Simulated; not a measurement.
# CaSnB2O6, PBE: a self-consistent calculation at fixed positions

Program: an electronic-structure code (development build), plane waves with its own PAW datasets. The cell is strained, with displaced atoms. It was generated, and needn't be a real material. It carries a charge of +2 e.

## Input

Lengths are in Å, energies in eV and positions fractional. Keys for the starting density, mixing and convergence are left out.

```yaml
crystal:
  lattice:
    - [2.482291, 4.299308, 0.000136]
    - [-2.481617, 4.298919, 2.0e-05]
    - [-2.481713, 1.432939, 5.47829]
  atoms:
    - { symbol: Ca, position: [0.002313, 0.017312, 0.984637] }
    - { symbol: Sn, position: [0.494171, 0.015709, 0.492502] }
    - { symbol: B, position: [0.252739, 0.515983, 0.738268] }
    - { symbol: B, position: [0.748679, 0.49224, 0.273465] }
    - { symbol: O, position: [0.496654, 0.237224, 0.713555] }
    - { symbol: O, position: [0.267362, 0.785675, 0.732088] }
    - { symbol: O, position: [0.949287, 0.536638, 0.736572] }
    - { symbol: O, position: [0.465796, 0.812742, 0.287388] }
    - { symbol: O, position: [0.704663, 0.200455, 0.281513] }
    - { symbol: O, position: [0.047139, 0.469977, 0.280339] }
kpoints:
  mp_grid: { grid: [4, 5, 4], shift: [0.5, 0.5, 0.0] }
magnetization:
  spin_polarized: false
scf:
  occupations: { method: fermi_dirac }
  lower_state_search: "off"
hamiltonian:
  pseudopotentials: { kind: paw }
  xc: pbe
total_charge: 2
basis:
  ecutwfc: 420
```

## Result

- Free energy: -11575.5557 eV per cell, -1157.5556 eV per atom (its zero depends on the PAW datasets)
- Energy extrapolated to zero smearing: -11575.4059 eV per cell
- Valence electrons: 64
- k-points at the start of the run: 40
- Spin: not polarised

Electrons near each atom are the smooth valence density's integral over a sphere (radii in Å: Ca 1.40, Sn 1.40, B 1.15, O 0.95). The spheres may overlap, only waves up to 11 Å⁻¹ are summed, and the values aren't ionic charges.

| Atom | Electrons |
|---|---|
| Ca 1 | 8.37 |
| Sn 2 | 12.62 |
| B 3 | 4.95 |
| B 4 | 3.80 |
| O 5 | 5.75 |
| O 6 | 5.75 |
| O 7 | 5.64 |
| O 8 | 5.67 |
| O 9 | 5.69 |
| O 10 | 5.69 |

Long-wave Fourier components of the smooth valence density, as the integral over the cell of the density times exp(-iG·r), in electrons:

| h k l | d, Å | Re | Im |
|---|---|---|---|
| 0 0 1 | 5.478 | -9.57 | 0.42 |
| 1 0 0 | 4.159 | -5.32 | -1.80 |
| 1 1 0 | 4.159 | -5.18 | 1.18 |
| 0 1 1 | 4.159 | -4.69 | -1.06 |
| 1 1 1 | 3.809 | 9.10 | 0.42 |
| 1 0 -1 | 3.809 | 8.59 | -1.64 |
| 0 1 0 | 3.809 | 8.17 | -1.62 |
| 1 0 1 | 2.970 | 21.9 | 1.69 |
| 1 1 -1 | 2.970 | 19.5 | -3.31 |
| 0 1 2 | 2.970 | 19.1 | 0.02 |
| 0 0 2 | 2.739 | -12.7 | 3.44 |
| 1 1 2 | 2.611 | 2.15 | -1.39 |
| 1 0 -2 | 2.611 | 0.85 | 0.04 |
| 0 1 -1 | 2.611 | 0.28 | 2.01 |

This state isn't known to be the ground state.
